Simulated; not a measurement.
# Be4Br6, a composed functional: a self-consistent calculation at fixed positions

Program: an electronic-structure code (development build), plane waves with its own PAW datasets. The cell is a known structure type with other elements put in, at an estimated volume. It was generated, and needn't be a real material.

## Input

Lengths are in Å, energies in eV and positions fractional. Keys for the starting density, mixing and convergence are left out.

```yaml
crystal:
  lattice:
    - [-4.545426, 0.0, 4.302019]
    - [4.545426, 0.0, 4.302019]
    - [0.0, 6.836828, 4.302019]
  atoms:
    - { symbol: Be, position: [0.75, 0.25, 0.5] }
    - { symbol: Be, position: [0.25, 0.75, 0.5] }
    - { symbol: Br, position: [0.1246, 0.1246, 0.1424] }
    - { symbol: Br, position: [0.267, 0.267, 0.8576] }
    - { symbol: Br, position: [0.8754, 0.8754, 0.8576] }
    - { symbol: Br, position: [0.733, 0.733, 0.1424] }
    - { symbol: Br, position: [0.8565, 0.8565, 0.287] }
    - { symbol: Br, position: [0.1435, 0.1435, 0.713] }
    - { symbol: Be, position: [0.71227, 0.28773, 0.0] }
    - { symbol: Be, position: [0.28773, 0.71227, 0.0] }
kpoints:
  mp_grid: { grid: [3, 3, 3], shift: [0.5, 0.5, 0.5] }
magnetization:
  spin_polarized: false
scf:
  occupations: { method: cold, width: 0.0164 }
  lower_state_search: "off"
hamiltonian:
  pseudopotentials: { kind: paw }
  xc: { exchange: rpw86, correlation: vwn5 }
basis:
  ecutwfc: 420
```

## Result

- Free energy: -17494.3769 eV per cell, -1749.4377 eV per atom (its zero depends on the PAW datasets)
- Energy extrapolated to zero smearing: -17494.3765 eV per cell
- Valence electrons: 50
- k-points at the start of the run: 8
- Spin: not polarised

Electrons near each atom are the smooth valence density's integral over a sphere (radii in Å: Be 1.31, Br 1.40). The spheres may overlap, only waves up to 11 Å⁻¹ are summed, and the values aren't ionic charges.

| Atom | Electrons |
|---|---|
| Be 1 | 1.19 |
| Be 2 | 1.19 |
| Br 3 | 7.23 |
| Br 4 | 7.23 |
| Br 5 | 7.23 |
| Br 6 | 7.23 |
| Br 7 | 7.22 |
| Br 8 | 7.22 |
| Be 9 | 1.23 |
| Be 10 | 1.23 |

Long-wave Fourier components of the smooth valence density, as its integral over the cell times exp(-iG·r), in electrons:

| h k l | d, Å | Re | Im |
|---|---|---|---|
| 0 0 1 | 6.837 | 11.7 | 0.00 |
| 0 1 0 | 5.684 | 12.4 | 0.00 |
| 0 1 1 | 5.684 | 12.4 | 0.00 |
| 1 0 0 | 5.684 | 12.4 | 0.00 |
| 1 0 1 | 5.684 | 12.4 | 0.00 |
| 1 -1 0 | 4.545 | 23.5 | 0.00 |
| 1 1 1 | 4.302 | -4.95 | 0.00 |
| 1 -1 1 | 3.785 | 8.07 | 0.00 |
| 1 -1 -1 | 3.785 | 8.07 | 0.00 |
| 0 1 2 | 3.682 | -6.15 | 0.00 |
| 0 1 -1 | 3.682 | -6.15 | 0.00 |
| 1 0 2 | 3.682 | -6.15 | 0.00 |
| 1 0 -1 | 3.682 | -6.15 | 0.00 |
| 1 1 0 | 3.641 | -6.01 | 0.00 |

This state isn't known to be the ground state.
